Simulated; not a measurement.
# O6Ga2In2, a composed functional: a self-consistent calculation at fixed positions

Program: an electronic-structure code (development build), plane waves with its own PAW datasets. The cell is strained, with displaced atoms. It was generated, and needn't be a real material.

## Input

Lengths are in Å, energies in eV and positions fractional. Keys for the starting density, mixing and convergence are left out.

```yaml
crystal:
  lattice:
    - [1.672868, 2.895909, 0.016194]
    - [-1.681101, 2.900663, 0.051425]
    - [-0.128142, 0.141994, 12.104725]
  atoms:
    - { symbol: O, position: [0.274581, 0.413372, 0.088589] }
    - { symbol: O, position: [0.661012, 0.763865, 0.615427] }
    - { symbol: O, position: [0.275863, 0.423964, 0.415666] }
    - { symbol: O, position: [0.701418, 0.606744, 0.912472] }
    - { symbol: O, position: [0.944828, 0.999009, 0.281089] }
    - { symbol: O, position: [0.029215, 0.016836, 0.753422] }
    - { symbol: Ga, position: [0.313676, 0.331387, 0.260378] }
    - { symbol: Ga, position: [0.613285, 0.692678, 0.738952] }
    - { symbol: In, position: [0.037693, 0.02393, 0.006724] }
    - { symbol: In, position: [0.037536, 0.004807, 0.493514] }
kpoints:
  mp_grid: { grid: [6, 6, 2], shift: [0.5, 0.0, 0.5] }
magnetization:
  spin_polarized: false
scf:
  occupations: { method: fermi_dirac }
  lower_state_search: "off"
hamiltonian:
  pseudopotentials: { kind: paw }
  xc:
    exchange: { pbe: { weight: 1.0, kappa: 1.057, mu: 0.1228 } }
    correlation: { pbe: { weight: 1.0, beta: 0.0358 } }
basis:
  ecutwfc: 420
```

## Result

- Free energy: -21928.0967 eV per cell, -2192.8097 eV per atom (its zero depends on the PAW datasets)
- Energy extrapolated to zero smearing: -21928.0872 eV per cell
- Valence electrons: 88
- k-points at the start of the run: 36
- Spin: not polarised

Electrons near each atom are the smooth valence density's integral over a sphere (radii in Å: O 0.95, Ga 1.40, In 1.40). The spheres may overlap, only waves up to 11 Å⁻¹ are summed, and the values aren't ionic charges.

| Atom | Electrons |
|---|---|
| O 1 | 5.69 |
| O 2 | 5.89 |
| O 3 | 5.78 |
| O 4 | 5.65 |
| O 5 | 5.73 |
| O 6 | 5.79 |
| Ga 7 | 12.86 |
| Ga 8 | 14.40 |
| In 9 | 11.76 |
| In 10 | 11.60 |

Long-wave Fourier components of the smooth valence density, as the integral over the cell of the density times exp(-iG·r), in electrons:

| h k l | d, Å | Re | Im |
|---|---|---|---|
| 0 0 1 | 12.100 | -2.12 | 0.08 |
| 0 0 2 | 6.050 | -3.32 | 1.54 |
| 0 0 3 | 4.033 | 8.74 | -3.99 |
| 0 0 4 | 3.025 | 27.7 | -0.58 |
| 0 1 0 | 2.906 | 5.20 | 1.59 |
| 1 0 0 | 2.899 | 7.64 | -5.83 |
| 1 1 0 | 2.898 | 5.22 | -3.56 |
| 0 1 1 | 2.845 | -25.3 | 1.06 |
| 1 1 1 | 2.833 | 26.2 | -3.02 |
| 1 0 -1 | 2.824 | 21.2 | 5.63 |
| 1 0 1 | 2.815 | -19.9 | -4.33 |
| 0 1 -1 | 2.806 | 18.4 | -5.10 |
| 1 1 -1 | 2.803 | -24.2 | -3.23 |
| 0 1 2 | 2.650 | 11.1 | -3.16 |

This state isn't known to be the ground state.
